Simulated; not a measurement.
# Cl2O2Am2, LDA with spin-orbit coupling: a self-consistent calculation at fixed positions

Program: an electronic-structure code (development build), plane waves with its own PAW datasets. The cell matches entry 4124687 of the Crystallography Open Database, at 1.025 times its volume per atom.

## Input

Lengths are in Å, energies in eV and positions fractional. Keys for the starting density, mixing and convergence are left out.

```yaml
crystal:
  lattice:
    - [4.033627, 0.0, 0.0]
    - [0.0, 4.033627, 0.0]
    - [0.0, 0.0, 6.836998]
  atoms:
    - { symbol: Cl, position: [0.0, 0.5, 0.635] }
    - { symbol: Cl, position: [0.5, 0.0, 0.365] }
    - { symbol: O, position: [0.0, 0.0, 0.0] }
    - { symbol: O, position: [0.5, 0.5, 0.0] }
    - { symbol: Am, position: [0.0, 0.5, 0.18] }
    - { symbol: Am, position: [0.5, 0.0, 0.82] }
kpoints:
  mp_grid: { grid: [5, 5, 3], shift: [0.0, 0.0, 0.5] }
magnetization:
  noncollinear: true
  spin_orbit: true
scf:
  occupations: { method: fermi_dirac }
hamiltonian:
  pseudopotentials: { kind: paw_fr }
  xc: lda
basis:
  ecutwfc: 420
```

## Result

- Free energy: -33830.3661 eV per cell, -5638.3944 eV per atom (its zero depends on the PAW datasets)
- Energy extrapolated to zero smearing: -33830.3145 eV per cell
- Valence electrons: 60
- k-points at the start of the run: 12
- Spin: spinor wavefunctions, with every site's spin moment under 0.01 μB

Electrons near each atom are the smooth valence density's integral over a sphere (radii in Å: Cl 1.28, O 0.95, Am 1.40). The spheres may overlap, only waves up to 11 Å⁻¹ are summed, and the values aren't ionic charges.

| Atom | Electrons |
|---|---|
| Cl 1 | 6.19 |
| Cl 2 | 6.19 |
| O 3 | 5.67 |
| O 4 | 5.67 |
| Am 5 | 14.26 |
| Am 6 | 14.26 |

Long-wave Fourier components of the smooth valence density, as the integral over the cell of the density times exp(-iG·r), in electrons:

| h k l | d, Å | Re | Im |
|---|---|---|---|
| 0 0 1 | 6.837 | 15.7 | 0.00 |
| 0 1 1 | 3.474 | 0.00 | 11.7 |
| 0 1 -1 | 3.474 | 0.00 | -11.7 |
| 1 0 1 | 3.474 | 0.00 | -11.7 |
| 1 0 -1 | 3.474 | 0.00 | 11.7 |
| 0 0 2 | 3.418 | -3.78 | 0.00 |
| 1 1 0 | 2.852 | -14.0 | 0.00 |
| 1 -1 0 | 2.852 | -14.0 | 0.00 |
| 1 1 1 | 2.632 | 5.71 | 0.00 |
| 1 1 -1 | 2.632 | 5.71 | 0.00 |
| 1 -1 1 | 2.632 | 5.71 | 0.00 |
| 1 -1 -1 | 2.632 | 5.71 | 0.00 |
| 0 1 2 | 2.608 | 0.00 | 16.7 |
| 0 1 -2 | 2.608 | 0.00 | -16.7 |

A later search on this cell and these settings reached a lower state, so the state above isn't the ground state. An open f shell has many self-consistent states, and a run often ends in a higher one.
